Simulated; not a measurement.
# Ti2As2, PBE +U: a self-consistent calculation at fixed positions

Program: an electronic-structure code (development build), plane waves with its own PAW datasets. The cell is a known structure type with other elements put in, at an estimated volume. It was generated, and needn't be a real material.

## Input

Lengths are in Å, energies in eV and positions fractional. Keys for the starting density, mixing and convergence are left out.

```yaml
crystal:
  lattice:
    - [5.18956696, 2.59478348, 2.59478348]
    - [2.59478348, 5.18956696, 2.59478348]
    - [2.59478348, 2.59478348, 5.18956696]
  atoms:
    - { symbol: Ti, position: [0.0, 0.0, 0.0], spin: 1.0 }
    - { symbol: Ti, position: [0.5, 0.5, 0.5], spin: -1.0 }
    - { symbol: As, position: [0.25, 0.25, 0.25] }
    - { symbol: As, position: [0.75, 0.75, 0.75] }
kpoints:
  mp_grid: { grid: [6, 6, 6], shift: [0.0, 0.0, 0.0] }
magnetization:
  spin_polarized: true
scf:
  occupations: { method: fermi_dirac, width: 0.0132 }
hamiltonian:
  pseudopotentials: { kind: paw }
  xc: pbe
  hubbard:
    sites: [{ species: Ti, l: d, u_eff: 3.61 }]
    projectors: all-electron-ortho-atomic
basis:
  ecutwfc: 420
```

## Result

- Free energy: -14708.4159 eV per cell, -3677.1040 eV per atom (its zero depends on the PAW datasets)
- Energy extrapolated to zero smearing: -14708.4158 eV per cell
- Valence electrons: 54
- k-points at the start of the run: 112 (the crystal's symmetry wasn't imposed)
- Spin: collinear
- Total spin moment of the cell: about 0.0 μB

Electrons near each atom are the smooth valence density's integral over a sphere (radii in Å: Ti 1.40, As 1.40). The spheres may overlap, only waves up to 11 Å⁻¹ are summed, and the values aren't ionic charges. The spin moments are the program's own, from other spheres that don't overlap.

| Atom | Electrons | Spin moment, μB |
|---|---|---|
| Ti 1 | 10.93 | 0.86 |
| Ti 2 | 10.93 | -0.91 |
| As 3 | 14.45 | 0.00 |
| As 4 | 14.45 | 0.00 |

Long-wave Fourier components of the smooth valence density, as the integral over the cell of the density times exp(-iG·r), in electrons:

| h k l | d, Å | Re | Im |
|---|---|---|---|
| 0 0 1 | 3.129 | 0.06 | 0.00 |
| 0 1 0 | 3.129 | 0.05 | 0.00 |
| 1 0 0 | 3.129 | 0.06 | 0.00 |
| 1 0 1 | 2.996 | -5.70 | 0.00 |
| 0 1 1 | 2.996 | -5.77 | 0.00 |
| 1 1 0 | 2.996 | -5.77 | 0.00 |
| 2 2 2 | 2.996 | -5.79 | 0.00 |
| 1 1 2 | 2.595 | 31.0 | 0.00 |
| 2 1 1 | 2.595 | 31.0 | 0.00 |
| 1 2 1 | 2.595 | 30.9 | 0.00 |
| 2 1 2 | 2.381 | -0.17 | 0.00 |
| 2 2 3 | 1.998 | -0.15 | 0.00 |
| 3 2 2 | 1.998 | -0.15 | 0.00 |
| 3 3 3 | 1.998 | -0.16 | 0.00 |

This state isn't known to be the ground state.
